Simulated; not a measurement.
# CsSb3Cu4, r2SCAN: a self-consistent calculation at fixed positions

Program: an electronic-structure code (development build), plane waves with its own PAW datasets. The cell is a known structure type with other elements put in, at an estimated volume. It was generated, and needn't be a real material.

## Input

Lengths are in Å, energies in eV and positions fractional. Keys for the starting density, mixing and convergence are left out.

```yaml
crystal:
  lattice:
    - [4.359622, 0.0, 0.0]
    - [0.0, 4.359622, 0.0]
    - [0.0, 0.0, 11.026419]
  atoms:
    - { symbol: Cs, position: [0.0, 0.0, 0.5] }
    - { symbol: Sb, position: [0.5, 0.5, 0.27771] }
    - { symbol: Sb, position: [0.5, 0.5, 0.72229] }
    - { symbol: Sb, position: [0.0, 0.0, 0.0] }
    - { symbol: Cu, position: [0.0, 0.5, 0.15339] }
    - { symbol: Cu, position: [0.5, 0.0, 0.15339] }
    - { symbol: Cu, position: [0.0, 0.5, 0.84661] }
    - { symbol: Cu, position: [0.5, 0.0, 0.84661] }
kpoints:
  mp_grid: { grid: [4, 4, 2], shift: [0.0, 0.0, 0.0] }
magnetization:
  spin_polarized: false
scf:
  occupations: { method: fermi_dirac, width: 0.0294 }
  lower_state_search: "off"
hamiltonian:
  pseudopotentials: { kind: paw }
  xc: r2scan
basis:
  ecutwfc: 500
```

## Result

- Free energy: -51708.4598 eV per cell, -6463.5575 eV per atom (its zero depends on the PAW datasets)
- Energy extrapolated to zero smearing: -51708.4546 eV per cell
- Valence electrons: 130
- k-points at the start of the run: 12
- Spin: not polarised

Electrons near each atom are the smooth valence density's integral over a sphere (radii in Å: Cs 1.40, Sb 1.40, Cu 1.40). The spheres may overlap, only waves up to 11 Å⁻¹ are summed, and the values aren't ionic charges.

| Atom | Electrons |
|---|---|
| Cs 1 | 6.70 |
| Sb 2 | 13.18 |
| Sb 3 | 13.18 |
| Sb 4 | 13.05 |
| Cu 5 | 18.45 |
| Cu 6 | 18.45 |
| Cu 7 | 18.45 |
| Cu 8 | 18.45 |

Long-wave Fourier components of the smooth valence density, as its integral over the cell times exp(-iG·r), in electrons:

| h k l | d, Å | Re | Im |
|---|---|---|---|
| 0 0 1 | 11.026 | 43.6 | 0.00 |
| 0 0 2 | 5.513 | -29.3 | 0.00 |
| 0 1 0 | 4.360 | -6.39 | 0.00 |
| 1 0 0 | 4.360 | -6.39 | 0.00 |
| 0 1 1 | 4.054 | 9.98 | 0.00 |
| 0 1 -1 | 4.054 | 9.98 | 0.00 |
| 1 0 1 | 4.054 | 9.98 | 0.00 |
| 1 0 -1 | 4.054 | 9.98 | 0.00 |
| 0 0 3 | 3.675 | -44.5 | 0.00 |
| 0 1 2 | 3.420 | 31.9 | 0.00 |
| 0 1 -2 | 3.420 | 31.9 | 0.00 |
| 1 0 2 | 3.420 | 31.9 | 0.00 |
| 1 0 -2 | 3.420 | 31.9 | 0.00 |
| 1 1 0 | 3.083 | -28.5 | 0.00 |

This state isn't known to be the ground state.
